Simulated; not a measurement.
# RhO3La, PBE: a self-consistent calculation at fixed positions

Program: an electronic-structure code (development build), plane waves with its own PAW datasets. The cell is a known structure type with other elements put in, at an estimated volume. It was generated, and needn't be a real material.

## Input

Lengths are in Å, energies in eV and positions fractional. Keys for the starting density, mixing and convergence are left out.

```yaml
crystal:
  lattice:
    - [4.04379967, 0.0, 0.0]
    - [0.0, 4.04379967, 0.0]
    - [0.0, 0.0, 4.04379967]
  atoms:
    - { symbol: Rh, position: [0.0, 0.0, 0.0], spin: 1.0 }
    - { symbol: O, position: [0.5, 0.0, 0.0] }
    - { symbol: O, position: [0.0, 0.5, 0.0] }
    - { symbol: O, position: [0.0, 0.0, 0.5] }
    - { symbol: La, position: [0.5, 0.5, 0.5] }
kpoints:
  mp_grid: { grid: [5, 5, 5], shift: [0.0, 0.0, 0.0] }
magnetization:
  spin_polarized: true
scf:
  occupations: { method: fermi_dirac, width: 0.0751 }
hamiltonian:
  pseudopotentials: { kind: paw }
  xc: pbe
basis:
  ecutwfc: 420
```

## Result

- Free energy: -14357.2170 eV per cell, -2871.4434 eV per atom (its zero depends on the PAW datasets)
- Energy extrapolated to zero smearing: -14357.1951 eV per cell
- Valence electrons: 46
- k-points at the start of the run: 10
- Spin: collinear, with every site's spin moment under 0.01 μB

Electrons near each atom are the smooth valence density's integral over a sphere (radii in Å: Rh 1.40, O 0.95, La 1.40). The spheres may overlap, only waves up to 11 Å⁻¹ are summed, and the values aren't ionic charges.

| Atom | Electrons |
|---|---|
| Rh 1 | 16.75 |
| O 2 | 5.66 |
| O 3 | 5.66 |
| O 4 | 5.66 |
| La 5 | 8.02 |

Long-wave Fourier components of the smooth valence density, as the integral over the cell of the density times exp(-iG·r), in electrons:

| h k l | d, Å | Re | Im |
|---|---|---|---|
| 0 0 1 | 4.044 | 12.1 | 0.00 |
| 0 1 0 | 4.044 | 12.1 | 0.00 |
| 1 0 0 | 4.044 | 12.1 | 0.00 |
| 0 1 1 | 2.859 | 9.45 | 0.00 |
| 0 1 -1 | 2.859 | 9.45 | 0.00 |
| 1 0 1 | 2.859 | 9.45 | 0.00 |
| 1 0 -1 | 2.859 | 9.45 | 0.00 |
| 1 1 0 | 2.859 | 9.45 | 0.00 |
| 1 -1 0 | 2.859 | 9.45 | 0.00 |
| 1 1 1 | 2.335 | -4.98 | 0.00 |
| 1 1 -1 | 2.335 | -4.98 | 0.00 |
| 1 -1 1 | 2.335 | -4.98 | 0.00 |
| 1 -1 -1 | 2.335 | -4.98 | 0.00 |
| 0 0 2 | 2.022 | 17.3 | 0.00 |

This state isn't known to be the ground state.
